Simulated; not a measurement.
# VO, PBE +U: a self-consistent calculation at fixed positions

Program: an electronic-structure code (development build), plane waves with its own PAW datasets. The cell is a known structure type with other elements put in, at an estimated volume. It was generated, and needn't be a real material.

## Input

Lengths are in Å, energies in eV and positions fractional. Keys for the starting density, mixing and convergence are left out.

```yaml
crystal:
  lattice:
    - [0.0, 2.39211032, 2.39211032]
    - [2.39211032, 0.0, 2.39211032]
    - [2.39211032, 2.39211032, 0.0]
  atoms:
    - { symbol: V, position: [0.0, 0.0, 0.0], spin: 2.0 }
    - { symbol: O, position: [0.25, 0.25, 0.25] }
kpoints:
  mp_grid: { grid: [6, 6, 6], shift: [0.0, 0.0, 0.0] }
magnetization:
  spin_polarized: true
scf:
  occupations: { method: fermi_dirac }
hamiltonian:
  pseudopotentials: { kind: paw }
  xc: pbe
  hubbard:
    sites: [{ species: V, l: d, u_eff: 6.96 }]
    projectors: all-electron-ortho-atomic
basis:
  ecutwfc: 420
```

## Result

- Free energy: -3477.1115 eV per cell, -1738.5558 eV per atom (its zero depends on the PAW datasets)
- Energy extrapolated to zero smearing: -3477.1096 eV per cell
- Valence electrons: 19
- k-points at the start of the run: 112 (the crystal's symmetry wasn't imposed)
- Spin: collinear
- Total spin moment of the cell: about 3.0 μB

Electrons near each atom are the smooth valence density's integral over a sphere (radii in Å: V 1.40, O 0.95). The spheres may overlap, only waves up to 11 Å⁻¹ are summed, and the values aren't ionic charges. The spin moments are the program's own, from other spheres that don't overlap.

| Atom | Electrons | Spin moment, μB |
|---|---|---|
| V 1 | 12.19 | 2.20 |
| O 2 | 5.77 | 0.00 |

Eigenvalues of the Hubbard occupation matrices (spin up; spin down):

- V 1 3d: 0.11 0.11 0.94 0.99 0.99; 0.03 0.03 0.06 0.07 0.07

Long-wave Fourier components of the smooth valence density, as its integral over the cell times exp(-iG·r), in electrons:

| h k l | d, Å | Re | Im |
|---|---|---|---|
| 0 0 1 | 2.762 | 7.87 | -4.34 |
| 0 1 0 | 2.762 | 7.82 | -4.40 |
| 1 0 0 | 2.762 | 7.87 | -4.34 |
| 1 1 1 | 2.762 | 7.87 | 4.34 |
| 0 1 1 | 2.392 | 3.27 | -0.03 |
| 1 0 1 | 2.392 | 3.27 | 0.03 |
| 1 1 0 | 2.392 | 3.27 | -0.03 |
| 0 1 -1 | 1.692 | 6.88 | 0.02 |
| 1 0 -1 | 1.692 | 7.03 | 0.00 |
| 1 1 2 | 1.692 | 7.03 | 0.00 |
| 1 2 1 | 1.692 | 6.88 | 0.02 |
| 1 -1 0 | 1.692 | 6.88 | -0.02 |
| 2 1 1 | 1.692 | 7.03 | 0.00 |
| 0 1 2 | 1.442 | 3.63 | 1.60 |

This state isn't known to be the ground state.
